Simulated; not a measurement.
# Sr2Ga4Pt4, r2SCAN: a self-consistent calculation at fixed positions

Program: an electronic-structure code (development build), plane waves with its own PAW datasets. The cell is a known structure type with other elements put in, at an estimated volume. It was generated, and needn't be a real material.

## Input

Lengths are in Å, energies in eV and positions fractional. Keys for the starting density, mixing and convergence are left out.

```yaml
crystal:
  lattice:
    - [0.0, 5.269649, 3.377305]
    - [0.0, -5.269649, 3.377305]
    - [6.008767, 0.0, -3.377305]
  atoms:
    - { symbol: Sr, position: [0.0, 0.0, 0.0] }
    - { symbol: Sr, position: [0.75, 0.25, 0.5] }
    - { symbol: Ga, position: [0.323, 0.677, 0.0] }
    - { symbol: Ga, position: [0.677, 0.323, 0.0] }
    - { symbol: Ga, position: [0.427, 0.573, 0.5] }
    - { symbol: Ga, position: [0.073, 0.927, 0.5] }
    - { symbol: Pt, position: [0.3698, 0.3698, 0.7396] }
    - { symbol: Pt, position: [0.6302, 0.6302, 0.2604] }
    - { symbol: Pt, position: [0.3802, 0.8802, 0.7604] }
    - { symbol: Pt, position: [0.1198, 0.6198, 0.2396] }
kpoints:
  mp_grid: { grid: [4, 4, 3], shift: [0.0, 0.0, 0.5] }
magnetization:
  spin_polarized: false
scf:
  occupations: { method: fermi_dirac }
  lower_state_search: "off"
hamiltonian:
  pseudopotentials: { kind: paw }
  xc: r2scan
basis:
  ecutwfc: 500
```

## Result

- Free energy: -72426.4950 eV per cell, -7242.6495 eV per atom (its zero depends on the PAW datasets)
- Energy extrapolated to zero smearing: -72426.4328 eV per cell
- Valence electrons: 144
- k-points at the start of the run: 17
- Spin: not polarised

Electrons near each atom are the smooth valence density's integral over a sphere (radii in Å: Sr 1.40, Ga 1.40, Pt 1.40). The spheres may overlap, only waves up to 11 Å⁻¹ are summed, and the values aren't ionic charges.

| Atom | Electrons |
|---|---|
| Sr 1 | 7.92 |
| Sr 2 | 7.92 |
| Ga 3 | 12.64 |
| Ga 4 | 12.64 |
| Ga 5 | 12.64 |
| Ga 6 | 12.64 |
| Pt 7 | 17.22 |
| Pt 8 | 17.22 |
| Pt 9 | 17.22 |
| Pt 10 | 17.22 |

Long-wave Fourier components of the smooth valence density, as its integral over the cell times exp(-iG·r), in electrons:

| h k l | d, Å | Re | Im |
|---|---|---|---|
| 0 1 0 | 5.140 | -23.4 | 23.4 |
| 1 0 0 | 5.140 | -23.4 | -23.4 |
| 1 0 -1 | 5.140 | -23.4 | 23.4 |
| 0 1 -1 | 5.140 | -23.4 | -23.4 |
| 1 -1 1 | 3.962 | -16.8 | 0.00 |
| 1 -1 -1 | 3.962 | -16.8 | 0.00 |
| 0 1 1 | 3.275 | 14.9 | 14.9 |
| 0 1 -2 | 3.275 | 14.9 | -14.9 |
| 1 0 1 | 3.275 | 14.9 | -14.9 |
| 1 0 -2 | 3.275 | 14.9 | 14.9 |
| 1 -2 0 | 3.017 | 7.47 | -7.47 |
| 1 -2 1 | 3.017 | 7.47 | 7.47 |
| 2 -1 0 | 3.017 | 7.47 | -7.47 |
| 2 -1 -1 | 3.017 | 7.47 | 7.47 |

This state isn't known to be the ground state.
